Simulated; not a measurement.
# GdCl2B2, r2SCAN: a self-consistent calculation at fixed positions

Program: an electronic-structure code (development build), plane waves with its own PAW datasets. The cell is a known structure type with other elements put in, at an estimated volume. It was generated, and needn't be a real material.

## Input

Lengths are in Å, energies in eV and positions fractional. Keys for the starting density, mixing and convergence are left out.

```yaml
crystal:
  lattice:
    - [2.163343, 3.74702, 0.0]
    - [-2.163343, 3.74702, 0.0]
    - [0.0, 0.0, 6.861419]
  atoms:
    - { symbol: Gd, position: [0.0, 0.0, 0.0] }
    - { symbol: Cl, position: [0.3333, 0.3334, 0.6432] }
    - { symbol: Cl, position: [0.6667, 0.6666, 0.3568] }
    - { symbol: B, position: [0.3333, 0.3334, 0.2617] }
    - { symbol: B, position: [0.6667, 0.6666, 0.7383] }
kpoints:
  mp_grid: { grid: [5, 5, 3], shift: [0.0, 0.0, 0.5] }
magnetization:
  spin_polarized: false
scf:
  occupations: { method: fermi_dirac }
  lower_state_search: standard
hamiltonian:
  pseudopotentials: { kind: paw }
  xc: r2scan
basis:
  ecutwfc: 500
```

## Result

- Free energy: -11814.2446 eV per cell, -2362.8489 eV per atom (its zero depends on the PAW datasets)
- Energy extrapolated to zero smearing: -11814.1617 eV per cell
- Valence electrons: 38
- k-points at the start of the run: 24
- Spin: not polarised

Electrons near each atom are the smooth valence density's integral over a sphere (radii in Å: Gd 1.40, Cl 1.28, B 1.15). The spheres may overlap, only waves up to 11 Å⁻¹ are summed, and the values aren't ionic charges.

| Atom | Electrons |
|---|---|
| Gd 1 | 15.72 |
| Cl 2 | 6.11 |
| Cl 3 | 6.11 |
| B 4 | 2.08 |
| B 5 | 2.08 |

Long-wave Fourier components of the smooth valence density, as its integral over the cell times exp(-iG·r), in electrons:

| h k l | d, Å | Re | Im |
|---|---|---|---|
| 0 0 1 | 6.861 | 7.80 | 0.00 |
| 1 0 0 | 3.747 | 6.14 | 0.00 |
| 1 1 0 | 3.747 | 6.14 | 0.00 |
| 0 1 0 | 3.747 | 6.13 | 0.00 |
| 0 0 2 | 3.431 | 6.94 | 0.00 |
| 1 0 1 | 3.289 | 16.6 | 0.00 |
| 1 0 -1 | 3.289 | 10.9 | 0.00 |
| 1 1 1 | 3.289 | 10.9 | 0.00 |
| 1 1 -1 | 3.289 | 16.6 | 0.00 |
| 0 1 1 | 3.289 | 16.6 | 0.00 |
| 0 1 -1 | 3.289 | 10.9 | 0.00 |
| 1 0 2 | 2.530 | 6.17 | 0.00 |
| 1 0 -2 | 2.530 | 14.9 | 0.00 |
| 1 1 2 | 2.530 | 14.9 | 0.00 |

This state isn't known to be the ground state.
